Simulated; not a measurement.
# N2Mg4F2, r2SCAN: a self-consistent calculation at fixed positions

Program: an electronic-structure code (development build), plane waves with its own PAW datasets. The cell matches entry 1528308 of the Crystallography Open Database, at 1.009 times its volume per atom.

## Input

Lengths are in Å, energies in eV and positions fractional. Keys for the starting density, mixing and convergence are left out.

```yaml
crystal:
  lattice:
    - [0.0, 4.198796, 0.0]
    - [4.198796, 0.0, 0.0]
    - [2.099398, 2.099398, -5.036348]
  atoms:
    - { symbol: "N", position: [0.5, 0.5, 0.0] }
    - { symbol: "N", position: [0.25, 0.75, 0.5] }
    - { symbol: Mg, position: [0.1595, 0.1595, 0.681] }
    - { symbol: Mg, position: [0.9095, 0.4095, 0.181] }
    - { symbol: Mg, position: [0.5905, 0.0905, 0.819] }
    - { symbol: Mg, position: [0.8405, 0.8405, 0.319] }
    - { symbol: F, position: [0.0, 0.0, 0.0] }
    - { symbol: F, position: [0.75, 0.25, 0.5] }
kpoints:
  mp_grid: { grid: [5, 5, 4], shift: [0.0, 0.0, 0.5] }
magnetization:
  spin_polarized: false
scf:
  occupations: { method: gaussian, width: 0.0624 }
  lower_state_search: "off"
hamiltonian:
  pseudopotentials: { kind: paw }
  xc: r2scan
basis:
  ecutwfc: 500
```

## Result

- Free energy: -10088.8174 eV per cell, -1261.1022 eV per atom (its zero depends on the PAW datasets)
- Energy extrapolated to zero smearing: -10088.8174 eV per cell
- Valence electrons: 64
- k-points at the start of the run: 30
- Spin: not polarised

Electrons near each atom are the smooth valence density's integral over a sphere (radii in Å: N 1.02, Mg 1.40, F 0.96). The spheres may overlap, only waves up to 11 Å⁻¹ are summed, and the values aren't ionic charges.

| Atom | Electrons |
|---|---|
| N 1 | 4.67 |
| N 2 | 4.67 |
| Mg 3 | 10.52 |
| Mg 4 | 10.52 |
| Mg 5 | 10.52 |
| Mg 6 | 10.52 |
| F 7 | 7.01 |
| F 8 | 7.01 |

Long-wave Fourier components of the smooth valence density, as its integral over the cell times exp(-iG·r), in electrons:

| h k l | d, Å | Re | Im |
|---|---|---|---|
| 0 1 0 | 3.876 | 10.1 | -10.1 |
| 0 1 1 | 3.876 | 10.1 | 10.1 |
| 1 0 0 | 3.876 | 10.1 | 10.1 |
| 1 0 1 | 3.876 | 10.1 | -10.1 |
| 0 1 2 | 2.622 | -11.2 | 11.2 |
| 0 1 -1 | 2.622 | -11.2 | -11.2 |
| 1 0 2 | 2.622 | -11.2 | -11.2 |
| 1 0 -1 | 2.622 | -11.2 | 11.2 |
| 1 1 0 | 2.558 | 4.87 | 0.00 |
| 1 1 2 | 2.558 | 4.87 | 0.00 |
| 1 -1 1 | 2.558 | 4.87 | 0.00 |
| 1 -1 -1 | 2.558 | 4.87 | 0.00 |
| 0 0 2 | 2.518 | -1.31 | 0.00 |
| 0 2 1 | 2.099 | 36.6 | 0.00 |

This state isn't known to be the ground state.
